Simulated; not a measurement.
# Yb4Sn4Ni4, PBE: a self-consistent calculation at fixed positions

Program: an electronic-structure code (development build), plane waves with its own PAW datasets. The cell is a crystal's, with a point defect. It was generated, and needn't be a real material.

## Input

Lengths are in Å, energies in eV and positions fractional. Keys for the starting density, mixing and convergence are left out.

```yaml
crystal:
  lattice:
    - [6.869468, -0.001195, 0.010897]
    - [-0.000757, 4.302366, -0.011205]
    - [0.011919, -0.019361, 7.399031]
  atoms:
    - { symbol: Yb, position: [0.993914, 0.252687, 0.701502] }
    - { symbol: Yb, position: [0.496304, 0.776772, 0.186856] }
    - { symbol: Yb, position: [0.513489, 0.272074, 0.797104] }
    - { symbol: Sn, position: [0.993105, 0.739034, 0.298981] }
    - { symbol: Ni, position: [0.212858, 0.236034, 0.090068] }
    - { symbol: Ni, position: [0.288733, 0.766465, 0.593169] }
    - { symbol: Ni, position: [0.695936, 0.252725, 0.409959] }
    - { symbol: Ni, position: [0.803641, 0.737469, 0.90213] }
    - { symbol: Sn, position: [0.309842, 0.232013, 0.420974] }
    - { symbol: Sn, position: [0.198757, 0.74423, 0.921116] }
    - { symbol: Yb, position: [0.79927, 0.235209, 0.074374] }
    - { symbol: Sn, position: [0.711769, 0.743468, 0.594525] }
kpoints:
  mp_grid: { grid: [3, 4, 3], shift: [0.5, 0.0, 0.5] }
magnetization:
  spin_polarized: false
scf:
  occupations: { method: fermi_dirac }
  lower_state_search: "off"
hamiltonian:
  pseudopotentials: { kind: paw }
  xc: pbe
basis:
  ecutwfc: 420
```

## Result

- Free energy: -102637.4954 eV per cell, -8553.1246 eV per atom (its zero depends on the PAW datasets)
- Energy extrapolated to zero smearing: -102637.2602 eV per cell
- Valence electrons: 224
- k-points at the start of the run: 19
- Spin: not polarised

Electrons near each atom are the smooth valence density's integral over a sphere (radii in Å: Yb 1.40, Sn 1.40, Ni 1.38). The spheres may overlap, only waves up to 11 Å⁻¹ are summed, and the values aren't ionic charges.

| Atom | Electrons |
|---|---|
| Yb 1 | 22.23 |
| Yb 2 | 22.22 |
| Yb 3 | 22.25 |
| Sn 4 | 12.28 |
| Ni 5 | 17.83 |
| Ni 6 | 17.81 |
| Ni 7 | 17.79 |
| Ni 8 | 17.99 |
| Sn 9 | 12.61 |
| Sn 10 | 12.67 |
| Yb 11 | 22.53 |
| Sn 12 | 12.65 |

Long-wave Fourier components of the smooth valence density, as its integral over the cell times exp(-iG·r), in electrons:

| h k l | d, Å | Re | Im |
|---|---|---|---|
| 0 0 1 | 7.399 | 13.8 | 8.00 |
| 1 0 0 | 6.869 | -6.65 | 11.4 |
| 1 0 1 | 5.042 | 6.51 | 16.9 |
| 1 0 -1 | 5.026 | 6.47 | -1.87 |
| 0 1 0 | 4.302 | 3.19 | -18.1 |
| 0 1 -1 | 3.728 | -4.83 | 3.78 |
| 0 1 1 | 3.711 | 5.60 | -10.3 |
| 0 0 2 | 3.700 | -2.56 | -15.1 |
| 1 -1 0 | 3.647 | -12.3 | 3.32 |
| 1 1 0 | 3.646 | 8.75 | -11.1 |
| 2 0 0 | 3.435 | -23.1 | 7.04 |
| 1 -1 1 | 3.279 | 18.6 | 11.5 |
| 1 1 -1 | 3.274 | -0.93 | -2.75 |
| 1 1 1 | 3.267 | -15.3 | 1.97 |

This state isn't known to be the ground state.
